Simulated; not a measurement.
# Yb2Sb2, PBE: a self-consistent calculation at fixed positions

Program: an electronic-structure code (development build), plane waves with its own PAW datasets. The cell is a known structure type with other elements put in, at an estimated volume. It was generated, and needn't be a real material.

## Input

Lengths are in Å, energies in eV and positions fractional. Keys for the starting density, mixing and convergence are left out.

```yaml
crystal:
  lattice:
    - [6.21702581, 3.10851291, 3.10851291]
    - [3.10851291, 6.21702581, 3.10851291]
    - [3.10851291, 3.10851291, 6.21702581]
  atoms:
    - { symbol: Yb, position: [0.0, 0.0, 0.0], spin: 1.0 }
    - { symbol: Yb, position: [0.5, 0.5, 0.5], spin: 1.0 }
    - { symbol: Sb, position: [0.25, 0.25, 0.25] }
    - { symbol: Sb, position: [0.75, 0.75, 0.75] }
kpoints:
  mp_grid: { grid: [5, 5, 5], shift: [0.5, 0.5, 0.5] }
magnetization:
  spin_polarized: true
scf:
  occupations: { method: fermi_dirac }
hamiltonian:
  pseudopotentials: { kind: paw }
  xc: pbe
basis:
  ecutwfc: 420
```

## Result

- Free energy: -40562.4999 eV per cell, -10140.6250 eV per atom (its zero depends on the PAW datasets)
- Energy extrapolated to zero smearing: -40562.3579 eV per cell
- Valence electrons: 78
- k-points at the start of the run: 19
- Spin: collinear, with every site's spin moment under 0.01 μB

Electrons near each atom are the smooth valence density's integral over a sphere (radii in Å: Yb 1.40, Sb 1.40). The spheres may overlap, only waves up to 11 Å⁻¹ are summed, and the values aren't ionic charges.

| Atom | Electrons |
|---|---|
| Yb 1 | 21.99 |
| Yb 2 | 21.99 |
| Sb 3 | 13.25 |
| Sb 4 | 13.25 |

Long-wave Fourier components of the smooth valence density, as its integral over the cell times exp(-iG·r), in electrons:

| h k l | d, Å | Re | Im |
|---|---|---|---|
| 2 2 2 | 3.589 | 15.6 | 0.00 |
| 1 1 0 | 3.589 | 15.6 | 0.00 |
| 0 1 1 | 3.589 | 15.6 | 0.00 |
| 1 0 1 | 3.589 | 15.6 | 0.00 |
| 1 2 1 | 3.108 | 51.7 | 0.00 |
| 2 1 1 | 3.108 | 51.7 | 0.00 |
| 1 1 2 | 3.108 | 51.7 | 0.00 |
| 3 3 2 | 2.198 | 39.1 | 0.00 |
| 3 2 3 | 2.198 | 39.1 | 0.00 |
| 2 3 3 | 2.198 | 39.1 | 0.00 |
| 1 -1 0 | 2.198 | 39.2 | 0.00 |
| 0 1 -1 | 2.198 | 39.2 | 0.00 |
| 1 0 -1 | 2.198 | 39.2 | 0.00 |
| 4 3 3 | 1.875 | 11.5 | 0.00 |

This state isn't known to be the ground state.
